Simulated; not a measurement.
# Hg2Br2Se2Os, r2SCAN +U: a self-consistent calculation at fixed positions

Program: an electronic-structure code (development build), plane waves with its own PAW datasets. The cell is a crystal's, with a point defect. It was generated, and needn't be a real material.

## Input

Lengths are in Å, energies in eV and positions fractional. Keys for the starting density, mixing and convergence are left out.

```yaml
crystal:
  lattice:
    - [6.52148, 0.259635, -0.06493]
    - [0.177952, 4.485498, -0.074677]
    - [-0.302726, -0.160896, 9.477014]
  atoms:
    - { symbol: Hg, position: [0.081167, 0.243805, 0.200072] }
    - { symbol: Hg, position: [0.953444, 0.733465, 0.794897] }
    - { symbol: Br, position: [0.749751, 0.264591, 0.045598] }
    - { symbol: Br, position: [0.250461, 0.764709, 0.970965] }
    - { symbol: Se, position: [0.366197, 0.232667, 0.35714] }
    - { symbol: Se, position: [0.657462, 0.752104, 0.617674] }
    - { symbol: Os, position: [0.05527, 0.764727, 0.455808] }
kpoints:
  mp_grid: { grid: [3, 4, 2], shift: [0.5, 0.0, 0.0] }
magnetization:
  spin_polarized: false
scf:
  occupations: { method: fermi_dirac }
  lower_state_search: "off"
hamiltonian:
  pseudopotentials: { kind: paw }
  xc: r2scan
  hubbard:
    projectors: all-electron-ortho-atomic
    sites: [{ species: Hg, l: d, u_eff: 2.37 }]
basis:
  ecutwfc: 500
```

## Result

- Free energy: -55588.7239 eV per cell, -7941.2463 eV per atom (its zero depends on the PAW datasets)
- Energy extrapolated to zero smearing: -55588.5368 eV per cell
- Valence electrons: 102
- k-points at the start of the run: 14
- Spin: not polarised

Electrons near each atom are the smooth valence density's integral over a sphere (radii in Å: Hg 1.40, Br 1.40, Se 1.40, Os 1.40). The spheres may overlap, only waves up to 11 Å⁻¹ are summed, and the values aren't ionic charges.

| Atom | Electrons |
|---|---|
| Hg 1 | 18.61 |
| Hg 2 | 18.52 |
| Br 3 | 6.03 |
| Br 4 | 6.06 |
| Se 5 | 14.85 |
| Se 6 | 14.75 |
| Os 7 | 14.09 |

Eigenvalues of the Hubbard occupation matrices (for one spin):

- Hg 1 5d: 0.96 1.00 1.00 1.00 1.00
- Hg 2 5d: 0.96 1.00 1.00 1.00 1.00

Long-wave Fourier components of the smooth valence density, as its integral over the cell times exp(-iG·r), in electrons:

| h k l | d, Å | Re | Im |
|---|---|---|---|
| 0 0 1 | 9.470 | -11.6 | -6.20 |
| 1 0 0 | 6.501 | 27.9 | -6.88 |
| 1 0 -1 | 5.462 | 36.0 | 0.68 |
| 1 0 1 | 5.263 | -18.5 | 1.02 |
| 0 0 2 | 4.735 | -9.23 | 4.41 |
| 0 1 0 | 4.473 | 1.65 | 12.0 |
| 0 1 -1 | 4.095 | 44.1 | -9.75 |
| 0 1 1 | 3.996 | -47.9 | -15.8 |
| 1 0 -2 | 3.902 | -31.1 | -2.61 |
| 1 1 0 | 3.828 | -20.1 | 10.3 |
| 1 0 2 | 3.757 | 6.27 | 5.77 |
| 1 1 -1 | 3.612 | 25.4 | -9.81 |
| 1 -1 0 | 3.558 | 17.9 | -14.9 |
| 1 1 1 | 3.488 | 0.75 | -9.35 |

This state isn't known to be the ground state.
